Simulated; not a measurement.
# Fe2O5Ru, RPBE with spin-orbit coupling: a self-consistent calculation at fixed positions

Program: an electronic-structure code (development build), plane waves with its own PAW datasets. The cell is a crystal's, with a point defect. It was generated, and needn't be a real material.

## Input

Lengths are in Å, energies in eV and positions fractional. Keys for the starting density, mixing and convergence are left out.

```yaml
crystal:
  lattice:
    - [2.4466, -4.684961, -0.039855]
    - [0.041613, 2.969528, -4.355705]
    - [3.192694, 4.661525, -0.0305]
  atoms:
    - { symbol: Fe, position: [0.124853, 0.87725, 0.336733] }
    - { symbol: Fe, position: [0.615346, 0.427142, 0.8279] }
    - { symbol: O, position: [0.299595, 0.021655, 0.98797] }
    - { symbol: Ru, position: [0.992834, 0.293245, 0.990162] }
    - { symbol: O, position: [0.73665, 0.715427, 0.016672] }
    - { symbol: O, position: [0.200171, 0.524095, 0.474234] }
    - { symbol: O, position: [0.795413, 0.805339, 0.503833] }
    - { symbol: O, position: [0.505904, 0.202685, 0.501739] }
kpoints:
  mp_grid: { grid: [4, 4, 4], shift: [0.0, 0.0, 0.5] }
magnetization:
  noncollinear: true
  spin_orbit: true
scf:
  occupations: { method: fermi_dirac }
hamiltonian:
  pseudopotentials: { kind: paw_fr }
  xc: rpbe
basis:
  ecutwfc: 420
```

## Result

- Free energy: -17689.4291 eV per cell, -2211.1786 eV per atom (its zero depends on the PAW datasets)
- Energy extrapolated to zero smearing: -17689.2234 eV per cell
- Valence electrons: 78
- k-points at the start of the run: 32
- Spin: spinor wavefunctions, with every site's spin moment under 0.01 μB

Electrons near each atom are the smooth valence density's integral over a sphere (radii in Å: Fe 1.40, O 0.95, Ru 1.40). The spheres may overlap, only waves up to 11 Å⁻¹ are summed, and the values aren't ionic charges.

| Atom | Electrons |
|---|---|
| Fe 1 | 15.98 |
| Fe 2 | 15.97 |
| O 3 | 5.36 |
| Ru 4 | 14.82 |
| O 5 | 5.41 |
| O 6 | 5.44 |
| O 7 | 5.33 |
| O 8 | 5.33 |

Long-wave Fourier components of the smooth valence density, as its integral over the cell times exp(-iG·r), in electrons:

| h k l | d, Å | Re | Im |
|---|---|---|---|
| 0 0 1 | 4.731 | 6.66 | 0.28 |
| 1 0 0 | 4.383 | 7.50 | 0.62 |
| 0 1 0 | 4.361 | -3.32 | -3.35 |
| 1 -1 -1 | 4.351 | 1.51 | 2.94 |
| 0 1 1 | 3.876 | 6.26 | -31.3 |
| 1 0 -1 | 3.867 | 17.5 | 24.7 |
| 1 -1 0 | 3.815 | 6.52 | -19.0 |
| 1 -1 -2 | 2.814 | -17.1 | 13.0 |
| 1 0 1 | 2.810 | -11.6 | -5.55 |
| 0 1 -1 | 2.796 | -18.0 | 2.36 |
| 1 1 0 | 2.667 | 8.35 | -6.12 |
| 2 -1 -1 | 2.642 | 8.90 | 3.42 |
| 1 -2 -1 | 2.636 | 4.39 | -0.53 |
| 0 1 2 | 2.426 | 0.46 | -6.73 |

This state isn't known to be the ground state.
